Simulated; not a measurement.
# V2N2, PBE: a self-consistent calculation at fixed positions

Program: an electronic-structure code (development build), plane waves with its own PAW datasets. The cell is strained, with displaced atoms. It was generated, and needn't be a real material.

## Input

Lengths are in Å, energies in eV and positions fractional. Keys for the starting density, mixing and convergence are left out.

```yaml
crystal:
  lattice:
    - [-2.173501, 3.963348, 2.031464]
    - [2.120285, -0.018879, 2.016006]
    - [2.122448, 1.966668, -0.021041]
  atoms:
    - { symbol: V, position: [0.245771, 0.726222, 0.579193] }
    - { symbol: V, position: [0.743422, 0.358931, 0.416656] }
    - { symbol: "N", position: [0.0273, 0.103495, 0.973127] }
    - { symbol: "N", position: [0.525327, 0.568889, 0.969004] }
kpoints:
  mp_grid: { grid: [4, 7, 7], shift: [0.0, 0.5, 0.5] }
magnetization:
  spin_polarized: false
scf:
  occupations: { method: fermi_dirac }
  lower_state_search: "off"
hamiltonian:
  pseudopotentials: { kind: paw }
  xc: pbe
basis:
  ecutwfc: 420
```

## Result

- Free energy: -6595.8412 eV per cell, -1648.9603 eV per atom (its zero depends on the PAW datasets)
- Energy extrapolated to zero smearing: -6595.7941 eV per cell
- Valence electrons: 36
- k-points at the start of the run: 99
- Spin: not polarised

Electrons near each atom are the smooth valence density's integral over a sphere (radii in Å: V 1.40, N 1.02). The spheres may overlap, only waves up to 11 Å⁻¹ are summed, and the values aren't ionic charges.

| Atom | Electrons |
|---|---|
| V 1 | 13.64 |
| V 2 | 13.44 |
| N 3 | 5.21 |
| N 4 | 5.23 |

Long-wave Fourier components of the smooth valence density, as its integral over the cell times exp(-iG·r), in electrons:

| h k l | d, Å | Re | Im |
|---|---|---|---|
| 1 0 0 | 4.751 | -0.17 | -0.05 |
| 0 1 1 | 2.523 | -1.59 | -0.31 |
| 0 1 0 | 2.452 | -5.93 | 0.99 |
| 1 0 1 | 2.407 | 6.97 | 0.23 |
| 2 0 0 | 2.376 | -8.62 | -2.77 |
| 0 0 1 | 2.368 | -6.62 | 0.85 |
| 1 -1 0 | 2.365 | -6.91 | -1.72 |
| 1 1 1 | 2.336 | -8.60 | 0.25 |
| 1 -1 -1 | 2.134 | 16.4 | 4.40 |
| 1 1 0 | 2.030 | 13.6 | -5.24 |
| 2 0 1 | 1.979 | 13.7 | 0.15 |
| 1 0 -1 | 1.915 | -5.27 | -0.11 |
| 2 -1 0 | 1.891 | 4.16 | 1.86 |
| 2 1 1 | 1.832 | 0.77 | -0.59 |

This state isn't known to be the ground state.
